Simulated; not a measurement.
# SnLuPd2, a composed functional: a self-consistent calculation at fixed positions

Program: an electronic-structure code (development build), plane waves with its own PAW datasets. The cell is strained, with displaced atoms. It was generated, and needn't be a real material.

## Input

Lengths are in Å, energies in eV and positions fractional. Keys for the starting density, mixing and convergence are left out.

```yaml
crystal:
  lattice:
    - [-0.009266, 3.385094, 3.360429]
    - [3.312731, 0.001444, 3.349719]
    - [3.248566, 3.310219, 0.065608]
  atoms:
    - { symbol: Sn, position: [0.496525, 0.507454, 0.526573] }
    - { symbol: Lu, position: [0.994036, 0.005473, 0.023832] }
    - { symbol: Pd, position: [0.265944, 0.250619, 0.257093] }
    - { symbol: Pd, position: [0.72, 0.811441, 0.688009] }
kpoints:
  mp_grid: { grid: [3, 3, 3], shift: [0, 0, 0] }
magnetization:
  spin_polarized: false
scf:
  occupations: { method: fermi_dirac }
hamiltonian:
  pseudopotentials: { kind: paw }
  xc:
    exchange: pbe
    correlation: pbe
    exx: { coeff: 0.436, omega: 0.102 }
basis:
  ecutwfc: 420
```

## Result

The hybrid ran on the mesh above. Its free energy and density were then corrected to a 5×5×5 mesh, by adding the change that a PBE run showed between the two meshes.

- Free energy: -34722.4199 eV per cell, -8680.6050 eV per atom (its zero depends on the PAW datasets)
- Valence electrons: 75
- k-points at the start of the run: 14
- Spin: not polarised

Electrons near each atom are the smooth valence density's integral over a sphere (radii in Å: Sn 1.40, Lu 1.40, Pd 1.40). The spheres may overlap, only waves up to 11 Å⁻¹ are summed, and the values aren't ionic charges.

| Atom | Electrons |
|---|---|
| Sn 1 | 12.37 |
| Lu 2 | 22.95 |
| Pd 3 | 17.50 |
| Pd 4 | 17.57 |

Long-wave Fourier components of the smooth valence density, as its integral over the cell times exp(-iG·r), in electrons:

| h k l | d, Å | Re | Im |
|---|---|---|---|
| 1 0 0 | 3.866 | 5.59 | 0.33 |
| 1 1 1 | 3.853 | 14.3 | -0.86 |
| 0 1 0 | 3.851 | 14.8 | -1.23 |
| 0 0 1 | 3.752 | 3.66 | -2.31 |
| 1 0 1 | 3.346 | 3.73 | -8.48 |
| 1 1 0 | 3.321 | 2.02 | 3.66 |
| 0 1 1 | 3.284 | 1.22 | -4.63 |
| 2 1 1 | 2.385 | 38.8 | -1.50 |
| 1 -1 0 | 2.370 | 38.1 | 5.67 |
| 1 2 1 | 2.355 | 38.7 | -7.31 |
| 0 1 -1 | 2.330 | 36.2 | -3.64 |
| 1 1 2 | 2.318 | 36.0 | -3.11 |
| 1 0 -1 | 2.316 | 38.1 | 1.50 |
| 2 0 1 | 2.035 | 14.6 | 1.60 |

This state isn't known to be the ground state.
